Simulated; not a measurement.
# Mn2As2Zn, BLYP: a self-consistent calculation at fixed positions

Program: an electronic-structure code (development build), plane waves with its own PAW datasets. The cell is a slab in vacuum. It was generated, and needn't be a real material.

## Input

Lengths are in Å, energies in eV and positions fractional. Keys for the starting density, mixing and convergence are left out.

```yaml
crystal:
  lattice:
    - [6.733705, 0.0, 0.0]
    - [0.045668, 4.175084, 0.0]
    - [0.0, 0.0, 12.738357]
  atoms:
    - { symbol: Mn, position: [0.413207, 0.164124, 0.023777], spin: 0.12 }
    - { symbol: Mn, position: [0.636347, 0.268734, 0.243859], spin: 0.12 }
    - { symbol: As, position: [0.811045, 0.206425, 0.029817] }
    - { symbol: As, position: [0.234756, 0.307559, 0.227721] }
    - { symbol: Zn, position: [0.035912, 0.709013, 0.155032] }
kpoints:
  mp_grid: { grid: [3, 4, 1], shift: [0.0, 0.5, 0.0] }
magnetization:
  spin_polarized: true
scf:
  occupations: { method: fermi_dirac, width: 0.0566 }
  lower_state_search: "off"
hamiltonian:
  pseudopotentials: { kind: paw }
  xc: blyp
basis:
  ecutwfc: 420
```

## Result

- Free energy: -20869.9918 eV per cell, -4173.9984 eV per atom (its zero depends on the PAW datasets)
- Valence electrons: 72
- Spin: collinear
- Total spin moment of the cell: about 0.0 μB

Electrons near each atom are the smooth valence density's integral over a sphere (radii in Å: Mn 1.40, As 1.40, Zn 1.40). The spheres may overlap, only waves up to 11 Å⁻¹ are summed, and the values aren't ionic charges. The spin moments are the program's own, from other spheres that don't overlap.

| Atom | Electrons | Spin moment, μB |
|---|---|---|
| Mn 1 | 13.70 | -4.23 |
| Mn 2 | 13.69 | 4.22 |
| As 3 | 13.73 | 0.10 |
| As 4 | 13.92 | -0.03 |
| Zn 5 | 11.05 | 0.00 |

Long-wave Fourier components of the smooth valence density, as its integral over the cell times exp(-iG·r), in electrons:

| h k l | d, Å | Re | Im |
|---|---|---|---|
| 0 0 1 | 12.738 | 38.0 | -43.6 |
| 1 0 0 | 6.733 | -3.41 | -0.16 |
| 0 0 2 | 6.369 | -5.01 | -24.0 |
| 1 0 1 | 5.953 | -4.65 | 2.38 |
| 1 0 -1 | 5.953 | 3.41 | 3.17 |
| 1 0 2 | 4.627 | -4.87 | 0.81 |
| 1 0 -2 | 4.627 | -0.02 | 15.4 |
| 0 0 3 | 4.246 | 5.02 | 9.12 |
| 0 1 0 | 4.175 | 1.26 | -35.7 |
| 0 1 1 | 3.967 | -11.5 | -11.9 |
| 0 1 -1 | 3.967 | 25.7 | -24.0 |
| 1 0 3 | 3.592 | -9.34 | 2.63 |
| 1 0 -3 | 3.592 | -17.6 | 15.3 |
| 1 1 0 | 3.566 | -0.61 | 22.6 |

This state isn't known to be the ground state.
